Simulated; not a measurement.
# Zr2I6, a composed functional: a self-consistent calculation at fixed positions

Program: an electronic-structure code (development build), plane waves with its own PAW datasets. The cell matches entry 5910008 of the Crystallography Open Database, at 0.976 times its volume per atom.

## Input

Lengths are in Å, energies in eV and positions fractional. Keys for the starting density, mixing and convergence are left out.

```yaml
crystal:
  lattice:
    - [3.596313, 6.228993, 0.0]
    - [-3.596313, 6.228993, 0.0]
    - [0.0, 0.0, 6.587454]
  atoms:
    - { symbol: Zr, position: [0.0, 0.0, 0.0] }
    - { symbol: Zr, position: [0.0, 0.0, 0.5] }
    - { symbol: I, position: [0.325, 0.675, 0.25] }
    - { symbol: I, position: [0.325, 0.0, 0.75] }
    - { symbol: I, position: [0.0, 0.325, 0.25] }
    - { symbol: I, position: [0.675, 0.325, 0.75] }
    - { symbol: I, position: [0.675, 0.0, 0.25] }
    - { symbol: I, position: [0.0, 0.675, 0.75] }
kpoints:
  mp_grid: { grid: [2, 2, 2], shift: [0, 0, 0] }
magnetization:
  spin_polarized: false
scf:
  occupations: { method: fermi_dirac }
hamiltonian:
  pseudopotentials: { kind: paw }
  xc: { exchange: pbe, correlation: pbe, exx: { coeff: 0.371 } }
basis:
  ecutwfc: 420
```

## Result

The hybrid ran on the mesh above. Its free energy and density were then corrected to a 3×3×3 mesh, by adding the change that a PBE run showed between the two meshes.

- Free energy: -53493.0329 eV per cell, -6686.6291 eV per atom (its zero depends on the PAW datasets)
- Valence electrons: 126
- k-points at the start of the run: 4
- Spin: not polarised

Electrons near each atom are the smooth valence density's integral over a sphere (radii in Å: Zr 1.40, I 1.40). The spheres may overlap, only waves up to 11 Å⁻¹ are summed, and the values aren't ionic charges.

| Atom | Electrons |
|---|---|
| Zr 1 | 9.93 |
| Zr 2 | 9.93 |
| I 3 | 15.18 |
| I 4 | 15.18 |
| I 5 | 15.18 |
| I 6 | 15.18 |
| I 7 | 15.18 |
| I 8 | 15.18 |

Long-wave Fourier components of the smooth valence density, as its integral over the cell times exp(-iG·r), in electrons:

| h k l | d, Å | Re | Im |
|---|---|---|---|
| 0 1 0 | 6.229 | 22.3 | 0.00 |
| 1 0 0 | 6.229 | 22.3 | 0.00 |
| 1 1 0 | 6.229 | 22.3 | 0.00 |
| 1 2 0 | 3.596 | -20.6 | 0.00 |
| 1 -1 0 | 3.596 | -20.6 | 0.00 |
| 2 1 0 | 3.596 | -20.6 | 0.00 |
| 0 0 2 | 3.294 | -53.0 | 0.00 |
| 1 2 1 | 3.157 | 54.7 | 0.00 |
| 1 2 -1 | 3.157 | -54.7 | 0.00 |
| 1 -1 1 | 3.157 | 54.7 | 0.00 |
| 1 -1 -1 | 3.157 | -54.7 | 0.00 |
| 2 1 1 | 3.157 | -54.7 | 0.00 |
| 2 1 -1 | 3.157 | 54.7 | 0.00 |
| 0 2 0 | 3.115 | 8.43 | 0.00 |

This state isn't known to be the ground state.
